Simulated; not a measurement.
# Sr2InTaO6, r2SCANh: a self-consistent calculation at fixed positions

Program: an electronic-structure code (development build), plane waves with its own PAW datasets. The cell matches entry 1544361 of the Crystallography Open Database, at 1.037 times its volume per atom.

## Input

Lengths are in Å, energies in eV and positions fractional. Keys for the starting density, mixing and convergence are left out.

```yaml
crystal:
  lattice:
    - [0.0, 5.848774, 0.0]
    - [5.848774, 0.0, 0.0]
    - [2.924387, 2.924387, -4.146411]
  atoms:
    - { symbol: Sr, position: [0.75, 0.25, 0.5] }
    - { symbol: Sr, position: [0.25, 0.75, 0.5] }
    - { symbol: In, position: [0.0, 0.0, 0.0] }
    - { symbol: Ta, position: [0.5, 0.5, 0.0] }
    - { symbol: O, position: [0.2641, 0.2641, 0.4718] }
    - { symbol: O, position: [0.7359, 0.7359, 0.5282] }
    - { symbol: O, position: [0.28, 0.2229, 0.0] }
    - { symbol: O, position: [0.2229, 0.72, 0.0] }
    - { symbol: O, position: [0.72, 0.7771, 0.0] }
    - { symbol: O, position: [0.7771, 0.28, 0.0] }
kpoints:
  mp_grid: { grid: [2, 2, 3], shift: [0, 0, 0] }
magnetization:
  spin_polarized: false
scf:
  occupations: { method: fermi_dirac }
hamiltonian:
  pseudopotentials: { kind: paw }
  xc: r2scanh
basis:
  ecutwfc: 500
```

## Result

The hybrid ran on the mesh above. Its free energy and density were then corrected to a 4×4×4 mesh, by adding the change that an r2SCAN run showed between the two meshes.

- Free energy: -26088.3159 eV per cell, -2608.8316 eV per atom (its zero depends on the PAW datasets)
- Valence electrons: 82
- k-points at the start of the run: 8
- Spin: not polarised

Electrons near each atom are the smooth valence density's integral over a sphere (radii in Å: Sr 1.40, In 1.40, Ta 1.40, O 0.95). The spheres may overlap, only waves up to 11 Å⁻¹ are summed, and the values aren't ionic charges.

| Atom | Electrons |
|---|---|
| Sr 1 | 7.94 |
| Sr 2 | 7.94 |
| In 3 | 11.77 |
| Ta 4 | 11.57 |
| O 5 | 5.77 |
| O 6 | 5.77 |
| O 7 | 5.75 |
| O 8 | 5.75 |
| O 9 | 5.75 |
| O 10 | 5.75 |

Long-wave Fourier components of the smooth valence density, as the integral over the cell of the density times exp(-iG·r), in electrons:

| h k l | d, Å | Re | Im |
|---|---|---|---|
| 0 1 0 | 4.780 | -0.48 | 0.00 |
| 0 1 1 | 4.780 | -0.48 | 0.00 |
| 1 0 0 | 4.780 | -0.48 | 0.00 |
| 1 0 1 | 4.780 | -0.48 | 0.00 |
| 0 0 1 | 4.146 | 16.1 | 0.00 |
| 1 1 1 | 4.136 | 15.2 | 0.00 |
| 1 -1 0 | 4.136 | 15.2 | 0.00 |
| 1 1 0 | 2.928 | 13.0 | 0.00 |
| 1 1 2 | 2.928 | 13.0 | 0.00 |
| 1 -1 1 | 2.928 | 13.0 | 0.00 |
| 1 -1 -1 | 2.928 | 13.0 | 0.00 |
| 0 2 1 | 2.924 | 14.6 | 0.00 |
| 2 0 1 | 2.924 | 14.6 | 0.00 |
| 0 1 2 | 2.499 | 3.32 | 0.00 |

This state isn't known to be the ground state.
